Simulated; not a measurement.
# Rb4H4, PBE: a self-consistent calculation at fixed positions

Program: an electronic-structure code (development build), plane waves with its own PAW datasets. The cell is strained, with displaced atoms. It was generated, and needn't be a real material.

## Input

Lengths are in Å, energies in eV and positions fractional. Keys for the starting density, mixing and convergence are left out.

```yaml
crystal:
  lattice:
    - [-6.052444, -0.029485, -0.113844]
    - [0.113844, 0.065899, 5.986688]
    - [3.112629, 5.977417, 3.116165]
  atoms:
    - { symbol: Rb, position: [0.005386, 0.982912, 0.015944] }
    - { symbol: Rb, position: [0.494993, 0.505252, 0.996101] }
    - { symbol: Rb, position: [0.741325, 0.745212, 0.492997] }
    - { symbol: Rb, position: [0.256559, 0.248657, 0.498714] }
    - { symbol: H, position: [0.739971, 0.279929, 0.489121] }
    - { symbol: H, position: [0.255157, 0.746336, 0.502136] }
    - { symbol: H, position: [0.002773, 0.499632, 0.011832] }
    - { symbol: H, position: [0.480798, 0.004622, 0.999179] }
kpoints:
  mp_grid: { grid: [4, 4, 3], shift: [0.0, 0.0, 0.0] }
magnetization:
  spin_polarized: false
scf:
  occupations: { method: fermi_dirac, width: 0.0441 }
  lower_state_search: "off"
hamiltonian:
  pseudopotentials: { kind: paw }
  xc: pbe
basis:
  ecutwfc: 420
```

## Result

- Free energy: -13134.1054 eV per cell, -1641.7632 eV per atom (its zero depends on the PAW datasets)
- Energy extrapolated to zero smearing: -13134.1054 eV per cell
- Valence electrons: 40
- k-points at the start of the run: 26
- Spin: not polarised

Electrons near each atom are the smooth valence density's integral over a sphere (radii in Å: Rb 1.40, H 0.66). The spheres may overlap, only waves up to 11 Å⁻¹ are summed, and the values aren't ionic charges.

| Atom | Electrons |
|---|---|
| Rb 1 | 7.46 |
| Rb 2 | 7.46 |
| Rb 3 | 7.46 |
| Rb 4 | 7.46 |
| H 5 | 0.60 |
| H 6 | 0.60 |
| H 7 | 0.60 |
| H 8 | 0.60 |

Long-wave Fourier components of the smooth valence density, as its integral over the cell times exp(-iG·r), in electrons:

| h k l | d, Å | Re | Im |
|---|---|---|---|
| 0 0 1 | 5.928 | -0.03 | -1.03 |
| 1 0 -1 | 5.409 | 0.40 | 0.32 |
| 0 1 1 | 5.389 | 0.53 | 0.17 |
| 1 0 0 | 5.368 | -0.75 | -0.60 |
| 0 1 0 | 5.295 | -0.42 | 0.91 |
| 1 -1 -1 | 4.336 | 0.00 | 0.39 |
| 1 1 0 | 4.176 | 0.00 | -0.11 |
| 1 -1 -2 | 3.538 | 16.2 | -0.61 |
| 1 -1 0 | 3.463 | 15.8 | -0.80 |
| 1 1 1 | 3.428 | 15.7 | 0.55 |
| 1 1 -1 | 3.400 | 15.5 | 0.74 |
| 0 1 2 | 3.331 | -0.48 | -0.42 |
| 1 0 -2 | 3.323 | -0.12 | 0.89 |
| 1 0 1 | 3.295 | 0.74 | -1.04 |

This state isn't known to be the ground state.
